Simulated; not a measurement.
# Br2N2Ti2, a composed functional: a self-consistent calculation at fixed positions

Program: an electronic-structure code (development build), plane waves with its own PAW datasets. The cell is a known structure type with other elements put in, at an estimated volume. It was generated, and needn't be a real material.

## Input

Lengths are in Å, energies in eV and positions fractional. Keys for the starting density, mixing and convergence are left out.

```yaml
crystal:
  lattice:
    - [4.076426, 0.0, 0.0]
    - [0.0, 3.37338, 0.0]
    - [0.0, 0.0, 8.079338]
  atoms:
    - { symbol: Br, position: [0.0, 0.0, 0.33] }
    - { symbol: Br, position: [0.5, 0.5, 0.67] }
    - { symbol: "N", position: [0.0, 0.0, 0.95] }
    - { symbol: "N", position: [0.5, 0.5, 0.05] }
    - { symbol: Ti, position: [0.0, 0.5, 0.1] }
    - { symbol: Ti, position: [0.5, 0.0, 0.9] }
kpoints:
  mp_grid: { grid: [3, 3, 1], shift: [0, 0, 0] }
magnetization:
  spin_polarized: false
scf:
  occupations: { method: fermi_dirac, width: 0.0308 }
hamiltonian:
  pseudopotentials: { kind: paw }
  xc:
    exchange: hjs_pbesol
    correlation: pbesol
    exx: { coeff: 0.264, omega: 0.157 }
basis:
  ecutwfc: 420
```

## Result

The hybrid ran on the mesh above. Its free energy and density were then corrected to a 5×5×3 mesh, by adding the change that a PBEsol run showed between the two meshes.

- Free energy: -11236.3168 eV per cell, -1872.7195 eV per atom (its zero depends on the PAW datasets)
- Valence electrons: 48
- k-points at the start of the run: 4
- Spin: not polarised

Electrons near each atom are the smooth valence density's integral over a sphere (radii in Å: Br 1.40, N 1.02, Ti 1.40). The spheres may overlap, only waves up to 11 Å⁻¹ are summed, and the values aren't ionic charges.

| Atom | Electrons |
|---|---|
| Br 1 | 6.17 |
| Br 2 | 6.17 |
| N 3 | 4.92 |
| N 4 | 4.92 |
| Ti 5 | 11.25 |
| Ti 6 | 11.25 |

Long-wave Fourier components of the smooth valence density, as its integral over the cell times exp(-iG·r), in electrons:

| h k l | d, Å | Re | Im |
|---|---|---|---|
| 0 0 1 | 8.079 | 20.8 | 0.00 |
| 0 0 2 | 4.040 | 7.42 | 0.00 |
| 1 0 1 | 3.639 | 0.00 | -13.7 |
| 1 0 -1 | 3.639 | 0.00 | 13.7 |
| 0 1 1 | 3.113 | 0.00 | 5.36 |
| 0 1 -1 | 3.113 | 0.00 | -5.36 |
| 1 0 2 | 2.869 | 0.00 | -4.83 |
| 1 0 -2 | 2.869 | 0.00 | 4.83 |
| 0 0 3 | 2.693 | 4.30 | 0.00 |
| 1 1 0 | 2.599 | -2.34 | 0.00 |
| 1 -1 0 | 2.599 | -2.34 | 0.00 |
| 0 1 2 | 2.589 | 0.00 | 18.9 |
| 0 1 -2 | 2.589 | 0.00 | -18.9 |
| 1 1 1 | 2.474 | -6.00 | 0.00 |

This state isn't known to be the ground state.
